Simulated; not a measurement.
# OsHf, ωPBEh: a self-consistent calculation at fixed positions

Program: an electronic-structure code (development build), plane waves with its own PAW datasets. The cell is strained, with displaced atoms. It was generated, and needn't be a real material.

## Input

Lengths are in Å, energies in eV and positions fractional. Keys for the starting density, mixing and convergence are left out.

```yaml
crystal:
  lattice:
    - [3.220518, 0.030565, -0.039295]
    - [0.030565, 3.312798, 0.061605]
    - [-0.039295, 0.061605, 3.343321]
  atoms:
    - { symbol: Os, position: [0.572175, 0.508223, 0.464243] }
    - { symbol: Hf, position: [0.931337, 0.003907, 0.067622] }
kpoints:
  mp_grid: { grid: [4, 4, 4], shift: [0, 0, 0] }
magnetization:
  spin_polarized: false
scf:
  occupations: { method: cold, width: 0.0111 }
hamiltonian:
  pseudopotentials: { kind: paw }
  xc: wpbeh
basis:
  ecutwfc: 420
```

## Result

The hybrid ran on the mesh above. Its free energy and density were then corrected to a 6×5×5 mesh, by adding the change that a PBE run showed between the two meshes.

- Free energy: -27087.8275 eV per cell, -13543.9137 eV per atom (its zero depends on the PAW datasets)
- Valence electrons: 42
- k-points at the start of the run: 36
- Spin: not polarised

Electrons near each atom are the smooth valence density's integral over a sphere (radii in Å: Os 1.40, Hf 1.40). The spheres may overlap, only waves up to 11 Å⁻¹ are summed, and the values aren't ionic charges.

| Atom | Electrons |
|---|---|
| Os 1 | 15.10 |
| Hf 2 | 24.38 |

Long-wave Fourier components of the smooth valence density, as its integral over the cell times exp(-iG·r), in electrons:

| h k l | d, Å | Re | Im |
|---|---|---|---|
| 0 0 1 | 3.341 | 7.07 | -10.0 |
| 0 1 0 | 3.311 | 8.41 | 0.07 |
| 1 0 0 | 3.219 | 7.79 | 12.0 |
| 0 1 1 | 2.397 | 19.9 | -5.14 |
| 1 0 -1 | 2.347 | 14.5 | 6.61 |
| 1 1 0 | 2.331 | 18.8 | 2.44 |
| 0 1 -1 | 2.309 | 19.2 | 3.71 |
| 1 0 1 | 2.290 | 20.3 | -1.35 |
| 1 -1 0 | 2.286 | 18.4 | 3.65 |
| 1 -1 -1 | 1.926 | 3.65 | 11.7 |
| 1 1 1 | 1.919 | 7.11 | 1.08 |
| 1 1 -1 | 1.904 | 4.35 | 11.4 |
| 1 -1 1 | 1.850 | 6.80 | 1.10 |
| 0 0 2 | 1.670 | 9.31 | -5.64 |

This state isn't known to be the ground state.
